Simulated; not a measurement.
# Nb2As4Pr2H4, a composed functional: a self-consistent calculation at fixed positions

Program: an electronic-structure code (development build), plane waves with its own PAW datasets. The cell is a stack of two films. It was generated, and needn't be a real material.

## Input

Lengths are in Å, energies in eV and positions fractional. Keys for the starting density, mixing and convergence are left out.

```yaml
crystal:
  lattice:
    - [4.225457, -0.025466, 0.064516]
    - [-1.325278, -3.244498, 0.028348]
    - [0.206634, -0.207314, 13.789739]
  atoms:
    - { symbol: Nb, position: [0.94033, 0.081995, 0.241043] }
    - { symbol: Nb, position: [0.619189, 0.904203, 0.448227] }
    - { symbol: As, position: [0.496078, 0.327881, 0.286523] }
    - { symbol: As, position: [0.072223, 0.621572, 0.403414] }
    - { symbol: As, position: [0.124652, 0.649389, 0.102682] }
    - { symbol: As, position: [0.631766, 0.916626, 0.070801] }
    - { symbol: Pr, position: [0.544917, 0.14769, 0.652942] }
    - { symbol: Pr, position: [0.130274, 0.532172, 0.860119] }
    - { symbol: H, position: [0.179036, 0.504689, 0.700152] }
    - { symbol: H, position: [0.784197, 0.901049, 0.913388] }
    - { symbol: H, position: [0.889251, 0.800063, 0.603476] }
    - { symbol: H, position: [0.492273, 0.189234, 0.812083] }
kpoints:
  mp_grid: { grid: [5, 6, 2], shift: [0.0, 0.0, 0.0] }
magnetization:
  spin_polarized: false
scf:
  occupations: { method: cold, width: 0.1031 }
  lower_state_search: "off"
hamiltonian:
  pseudopotentials: { kind: paw }
  xc:
    exchange: { pbe: { weight: 1.0, kappa: 1.1, mu: 0.1522 } }
    correlation: lda
basis:
  ecutwfc: 420
```

## Result

- Free energy: -42477.6712 eV per cell, -3539.8059 eV per atom (its zero depends on the PAW datasets)
- Energy extrapolated to zero smearing: -42477.6471 eV per cell
- Valence electrons: 116
- k-points at the start of the run: 32
- Spin: not polarised

Electrons near each atom are the smooth valence density's integral over a sphere (radii in Å: Nb 1.40, As 1.40, Pr 1.40, H 0.66). The spheres may overlap, only waves up to 11 Å⁻¹ are summed, and the values aren't ionic charges.

| Atom | Electrons |
|---|---|
| Nb 1 | 11.79 |
| Nb 2 | 11.66 |
| As 3 | 14.65 |
| As 4 | 14.63 |
| As 5 | 14.70 |
| As 6 | 14.55 |
| Pr 7 | 10.49 |
| Pr 8 | 10.44 |
| H 9 | 0.70 |
| H 10 | 0.66 |
| H 11 | 0.66 |
| H 12 | 0.70 |

Long-wave Fourier components of the smooth valence density, as its integral over the cell times exp(-iG·r), in electrons:

| h k l | d, Å | Re | Im |
|---|---|---|---|
| 0 0 1 | 13.780 | -0.70 | -31.6 |
| 0 0 2 | 6.890 | -3.84 | 1.20 |
| 0 0 3 | 4.593 | 3.35 | -17.4 |
| 1 0 0 | 3.919 | -0.83 | 1.25 |
| 1 0 1 | 3.809 | 9.61 | -8.11 |
| 1 0 -1 | 3.731 | 3.38 | 0.00 |
| 1 0 2 | 3.466 | 7.28 | 12.1 |
| 0 0 4 | 3.445 | -15.6 | -6.70 |
| 1 0 -2 | 3.350 | -5.35 | -3.21 |
| 0 1 0 | 3.251 | 0.94 | 9.15 |
| 0 1 1 | 3.186 | 3.20 | 5.70 |
| 1 -1 0 | 3.144 | -23.3 | 8.87 |
| 0 1 -1 | 3.144 | -2.87 | 7.37 |
| 1 -1 1 | 3.067 | -1.11 | 7.12 |

This state isn't known to be the ground state.
